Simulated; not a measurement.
# La4H4O4, PBE: a self-consistent calculation at fixed positions

Program: an electronic-structure code (development build), plane waves with its own PAW datasets. The cell is a known structure type with other elements put in, then strained and with its atoms displaced. It was generated, and needn't be a real material.

## Input

Lengths are in Å, energies in eV and positions fractional. Keys for the starting density, mixing and convergence are left out.

```yaml
crystal:
  lattice:
    - [5.771479, 2.9e-05, -0.00056]
    - [1.9e-05, 3.854321, -9.3e-05]
    - [-2.627448, -0.000184, 7.078922]
  atoms:
    - { symbol: La, position: [0.756472, 0.260669, 0.060911] }
    - { symbol: La, position: [0.7322, 0.776127, 0.43603] }
    - { symbol: La, position: [0.260846, 0.734457, 0.951917] }
    - { symbol: La, position: [0.259493, 0.231357, 0.565847] }
    - { symbol: H, position: [0.303907, 0.144502, 0.22875] }
    - { symbol: H, position: [0.186497, 0.629388, 0.263937] }
    - { symbol: H, position: [0.691608, 0.871508, 0.755577] }
    - { symbol: H, position: [0.804794, 0.361023, 0.735407] }
    - { symbol: O, position: [0.44268, 0.261013, 0.210169] }
    - { symbol: O, position: [0.047609, 0.759508, 0.291572] }
    - { symbol: O, position: [0.554768, 0.736588, 0.792351] }
    - { symbol: O, position: [0.945169, 0.222672, 0.700387] }
kpoints:
  mp_grid: { grid: [4, 5, 3], shift: [0.0, 0.5, 0.0] }
magnetization:
  spin_polarized: false
scf:
  occupations: { method: fermi_dirac }
  lower_state_search: "off"
hamiltonian:
  pseudopotentials: { kind: paw }
  xc: pbe
basis:
  ecutwfc: 420
```

## Result

- Free energy: -27336.8748 eV per cell, -2278.0729 eV per atom (its zero depends on the PAW datasets)
- Energy extrapolated to zero smearing: -27336.7714 eV per cell
- Valence electrons: 72
- k-points at the start of the run: 31
- Spin: not polarised

Electrons near each atom are the smooth valence density's integral over a sphere (radii in Å: La 1.40, H 0.66, O 0.95). The spheres may overlap, only waves up to 11 Å⁻¹ are summed, and the values aren't ionic charges.

| Atom | Electrons |
|---|---|
| La 1 | 8.42 |
| La 2 | 8.41 |
| La 3 | 8.43 |
| La 4 | 8.41 |
| H 5 | 1.07 |
| H 6 | 0.94 |
| H 7 | 0.87 |
| H 8 | 0.84 |
| O 9 | 5.84 |
| O 10 | 5.77 |
| O 11 | 5.75 |
| O 12 | 5.74 |

Long-wave Fourier components of the smooth valence density, as its integral over the cell times exp(-iG·r), in electrons:

| h k l | d, Å | Re | Im |
|---|---|---|---|
| 0 0 1 | 7.079 | 0.12 | -0.68 |
| 1 0 0 | 5.411 | -1.43 | 0.16 |
| 1 0 -1 | 5.275 | -6.09 | -0.08 |
| 0 1 0 | 3.854 | 1.04 | -0.06 |
| 1 0 1 | 3.719 | -5.05 | -0.62 |
| 1 0 -2 | 3.589 | 0.36 | 0.48 |
| 0 0 2 | 3.539 | -3.81 | -1.15 |
| 0 1 -1 | 3.385 | -2.84 | -0.05 |
| 0 1 1 | 3.385 | -1.89 | 0.76 |
| 1 -1 0 | 3.139 | 1.26 | 1.13 |
| 1 1 0 | 3.139 | 0.86 | -0.02 |
| 1 1 -1 | 3.112 | -2.92 | -0.71 |
| 1 -1 -1 | 3.112 | 2.57 | -0.69 |
| 2 0 -1 | 2.884 | -0.36 | 0.94 |

This state isn't known to be the ground state.
